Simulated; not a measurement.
# Bi2Cl4Cu2S2, PBE: a self-consistent calculation at fixed positions

Program: an electronic-structure code (development build), plane waves with its own PAW datasets. The cell is a slab in vacuum. It was generated, and needn't be a real material.

## Input

Lengths are in Å, energies in eV and positions fractional. Keys for the starting density, mixing and convergence are left out.

```yaml
crystal:
  lattice:
    - [8.595493, 0.0, 0.0]
    - [-0.163525, 4.011542, 0.0]
    - [0.0, 0.0, 19.336307]
  atoms:
    - { symbol: Bi, position: [0.755163, 0.404175, 0.064214] }
    - { symbol: Bi, position: [0.243594, 0.915966, 0.126384] }
    - { symbol: Cl, position: [0.432618, 0.397024, 0.027463] }
    - { symbol: Cl, position: [0.926303, 0.900737, 0.159411] }
    - { symbol: Cl, position: [0.554977, 0.895605, 0.161929] }
    - { symbol: Cl, position: [0.062513, 0.397943, 0.025997] }
    - { symbol: Cu, position: [0.48924, 0.421049, 0.259967] }
    - { symbol: Cu, position: [0.984462, 0.413567, 0.257998] }
    - { symbol: S, position: [0.735985, 0.406781, 0.298354] }
    - { symbol: S, position: [0.231993, 0.402753, 0.218472] }
kpoints:
  mp_grid: { grid: [2, 5, 1], shift: [0.5, 0.0, 0.0] }
magnetization:
  spin_polarized: false
scf:
  occupations: { method: fermi_dirac }
  lower_state_search: "off"
hamiltonian:
  pseudopotentials: { kind: paw }
  xc: pbe
basis:
  ecutwfc: 420
```

## Result

- Free energy: -44168.2930 eV per cell, -4416.8293 eV per atom (its zero depends on the PAW datasets)
- Energy extrapolated to zero smearing: -44168.1963 eV per cell
- Valence electrons: 108
- k-points at the start of the run: 5
- Spin: not polarised

Electrons near each atom are the smooth valence density's integral over a sphere (radii in Å: Bi 1.40, Cl 1.28, Cu 1.40, S 1.32). The spheres may overlap, only waves up to 11 Å⁻¹ are summed, and the values aren't ionic charges.

| Atom | Electrons |
|---|---|
| Bi 1 | 12.49 |
| Bi 2 | 12.55 |
| Cl 3 | 6.14 |
| Cl 4 | 6.16 |
| Cl 5 | 6.16 |
| Cl 6 | 6.15 |
| Cu 7 | 18.29 |
| Cu 8 | 18.35 |
| S 9 | 5.14 |
| S 10 | 5.38 |

Long-wave Fourier components of the smooth valence density, as its integral over the cell times exp(-iG·r), in electrons:

| h k l | d, Å | Re | Im |
|---|---|---|---|
| 0 0 1 | 19.336 | 41.9 | -79.2 |
| 0 0 2 | 9.668 | -30.2 | -34.6 |
| 1 0 0 | 8.588 | 0.80 | 0.57 |
| 1 0 1 | 7.849 | 0.97 | -2.53 |
| 1 0 -1 | 7.849 | 1.49 | -1.93 |
| 0 0 3 | 6.445 | 1.11 | 14.6 |
| 1 0 2 | 6.421 | -5.12 | 0.65 |
| 1 0 -2 | 6.421 | 6.08 | 3.55 |
| 1 0 3 | 5.155 | 0.70 | 9.81 |
| 1 0 -3 | 5.155 | -2.78 | 10.9 |
| 0 0 4 | 4.834 | 27.6 | -17.6 |
| 2 0 0 | 4.294 | 17.6 | 4.64 |
| 1 0 4 | 4.213 | 11.8 | 4.27 |
| 1 0 -4 | 4.213 | -11.9 | 2.56 |

This state isn't known to be the ground state.
